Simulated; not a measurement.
# Si6Lu3Pt6, a composed functional: a self-consistent calculation at fixed positions

Program: an electronic-structure code (development build), plane waves with its own PAW datasets. The cell is a slab in vacuum. It was generated, and needn't be a real material.

## Input

Lengths are in Å, energies in eV and positions fractional. Keys for the starting density, mixing and convergence are left out.

```yaml
crystal:
  lattice:
    - [4.327698, 0.0, 0.0]
    - [-2.315355, -5.539742, 0.0]
    - [0.0, 0.0, 22.892761]
  atoms:
    - { symbol: Si, position: [0.724195, 0.399073, 0.080083] }
    - { symbol: Si, position: [0.810617, 0.634794, 0.244266] }
    - { symbol: Si, position: [0.932471, 0.903982, 0.397074] }
    - { symbol: Si, position: [0.450521, 0.907762, 0.11976] }
    - { symbol: Si, position: [0.567112, 0.207178, 0.279227] }
    - { symbol: Si, position: [0.688862, 0.443396, 0.433162] }
    - { symbol: Lu, position: [0.993019, 0.037875, 0.023954] }
    - { symbol: Lu, position: [0.214154, 0.321441, 0.178065] }
    - { symbol: Lu, position: [0.268563, 0.564355, 0.332043] }
    - { symbol: Pt, position: [0.266222, 0.585032, 0.053052] }
    - { symbol: Pt, position: [0.389679, 0.8471, 0.211345] }
    - { symbol: Pt, position: [0.611401, 0.129543, 0.37752] }
    - { symbol: Pt, position: [0.886167, 0.707763, 0.137987] }
    - { symbol: Pt, position: [0.961059, 0.969534, 0.30247] }
    - { symbol: Pt, position: [0.133302, 0.261234, 0.459526] }
kpoints:
  mp_grid: { grid: [5, 3, 1], shift: [0.0, 0.5, 0.0] }
magnetization:
  spin_polarized: false
scf:
  occupations: { method: fermi_dirac }
  lower_state_search: "off"
hamiltonian:
  pseudopotentials: { kind: paw }
  xc: { exchange: r2scan, correlation: pbesol }
basis:
  ecutwfc: 500
```

## Result

- Free energy: -123421.6665 eV per cell, -8228.1111 eV per atom (its zero depends on the PAW datasets)
- Energy extrapolated to zero smearing: -123421.5503 eV per cell
- Valence electrons: 207
- k-points at the start of the run: 8
- Spin: not polarised

Electrons near each atom are the smooth valence density's integral over a sphere (radii in Å: Si 1.40, Lu 1.40, Pt 1.40). The spheres may overlap, only waves up to 11 Å⁻¹ are summed, and the values aren't ionic charges.

| Atom | Electrons |
|---|---|
| Si 1 | 3.93 |
| Si 2 | 3.89 |
| Si 3 | 3.89 |
| Si 4 | 4.22 |
| Si 5 | 3.72 |
| Si 6 | 3.76 |
| Lu 7 | 22.61 |
| Lu 8 | 22.74 |
| Lu 9 | 22.75 |
| Pt 10 | 17.17 |
| Pt 11 | 17.43 |
| Pt 12 | 17.44 |
| Pt 13 | 17.50 |
| Pt 14 | 17.42 |
| Pt 15 | 17.02 |

Long-wave Fourier components of the smooth valence density, as its integral over the cell times exp(-iG·r), in electrons:

| h k l | d, Å | Re | Im |
|---|---|---|---|
| 0 0 1 | 22.893 | 18.9 | -134 |
| 0 0 2 | 11.446 | -8.20 | -4.54 |
| 0 0 3 | 7.631 | 17.7 | -35.3 |
| 0 0 4 | 5.723 | -4.90 | -8.95 |
| 0 1 0 | 5.540 | 6.06 | -4.50 |
| 0 1 1 | 5.384 | 8.49 | 24.3 |
| 0 1 -1 | 5.384 | -4.30 | 23.2 |
| 0 1 2 | 4.987 | 22.7 | -9.43 |
| 0 1 -2 | 4.987 | -12.3 | -31.2 |
| 0 0 5 | 4.579 | 17.4 | 1.50 |
| 0 1 3 | 4.483 | 5.46 | 18.0 |
| 0 1 -3 | 4.483 | 30.9 | 2.48 |
| 1 -1 0 | 4.068 | 24.0 | 42.5 |
| 1 -1 1 | 4.005 | 39.8 | -8.09 |

This state isn't known to be the ground state.
